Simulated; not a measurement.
# SbI6Rb2, r2SCAN: a self-consistent calculation at fixed positions

Program: an electronic-structure code (development build), plane waves with its own PAW datasets. The cell is a known structure type with other elements put in, then strained and with its atoms displaced. It was generated, and needn't be a real material.

## Input

Lengths are in Å, energies in eV and positions fractional. Keys for the starting density, mixing and convergence are left out.

```yaml
crystal:
  lattice:
    - [-0.090229, 5.529246, 5.514189]
    - [5.449232, -0.085753, 5.509712]
    - [5.465958, 5.541495, -0.102479]
  atoms:
    - { symbol: Sb, position: [0.931245, 0.009617, 0.020664] }
    - { symbol: I, position: [0.744262, 0.282508, 0.216228] }
    - { symbol: I, position: [0.270293, 0.733229, 0.257296] }
    - { symbol: I, position: [0.249398, 0.699863, 0.78406] }
    - { symbol: I, position: [0.81279, 0.222536, 0.76596] }
    - { symbol: I, position: [0.227867, 0.170875, 0.841704] }
    - { symbol: I, position: [0.738281, 0.727901, 0.299271] }
    - { symbol: Rb, position: [0.252584, 0.266081, 0.220858] }
    - { symbol: Rb, position: [0.758816, 0.737289, 0.792595] }
kpoints:
  mp_grid: { grid: [3, 3, 3], shift: [0.5, 0.0, 0.0] }
magnetization:
  spin_polarized: false
scf:
  occupations: { method: fermi_dirac }
  lower_state_search: "off"
hamiltonian:
  pseudopotentials: { kind: paw }
  xc: r2scan
basis:
  ecutwfc: 500
```

## Result

- Free energy: -58225.4904 eV per cell, -6469.4989 eV per atom (its zero depends on the PAW datasets)
- Energy extrapolated to zero smearing: -58225.4461 eV per cell
- Valence electrons: 135
- k-points at the start of the run: 14
- Spin: not polarised

Electrons near each atom are the smooth valence density's integral over a sphere (radii in Å: Sb 1.40, I 1.40, Rb 1.40). The spheres may overlap, only waves up to 11 Å⁻¹ are summed, and the values aren't ionic charges.

| Atom | Electrons |
|---|---|
| Sb 1 | 13.69 |
| I 2 | 15.21 |
| I 3 | 15.14 |
| I 4 | 15.13 |
| I 5 | 15.54 |
| I 6 | 15.25 |
| I 7 | 15.15 |
| Rb 8 | 7.46 |
| Rb 9 | 7.45 |

Long-wave Fourier components of the smooth valence density, as its integral over the cell times exp(-iG·r), in electrons:

| h k l | d, Å | Re | Im |
|---|---|---|---|
| 0 0 1 | 6.456 | 26.8 | -3.69 |
| 1 0 0 | 6.438 | 16.3 | 3.98 |
| 0 1 0 | 6.429 | 9.90 | 0.93 |
| 1 1 1 | 6.299 | 15.4 | 2.19 |
| 1 0 1 | 5.577 | 26.8 | 5.08 |
| 1 1 0 | 5.562 | 28.5 | -7.72 |
| 0 1 1 | 5.502 | 27.0 | -4.87 |
| 0 1 -1 | 3.974 | 1.73 | -19.1 |
| 1 0 -1 | 3.950 | -1.15 | -12.0 |
| 1 -1 0 | 3.943 | -2.16 | 9.96 |
| 2 1 1 | 3.904 | -2.35 | 15.9 |
| 1 1 2 | 3.890 | -5.07 | -6.34 |
| 1 2 1 | 3.874 | -0.57 | -10.5 |
| 1 1 -1 | 3.382 | 8.96 | -0.40 |

This state isn't known to be the ground state.
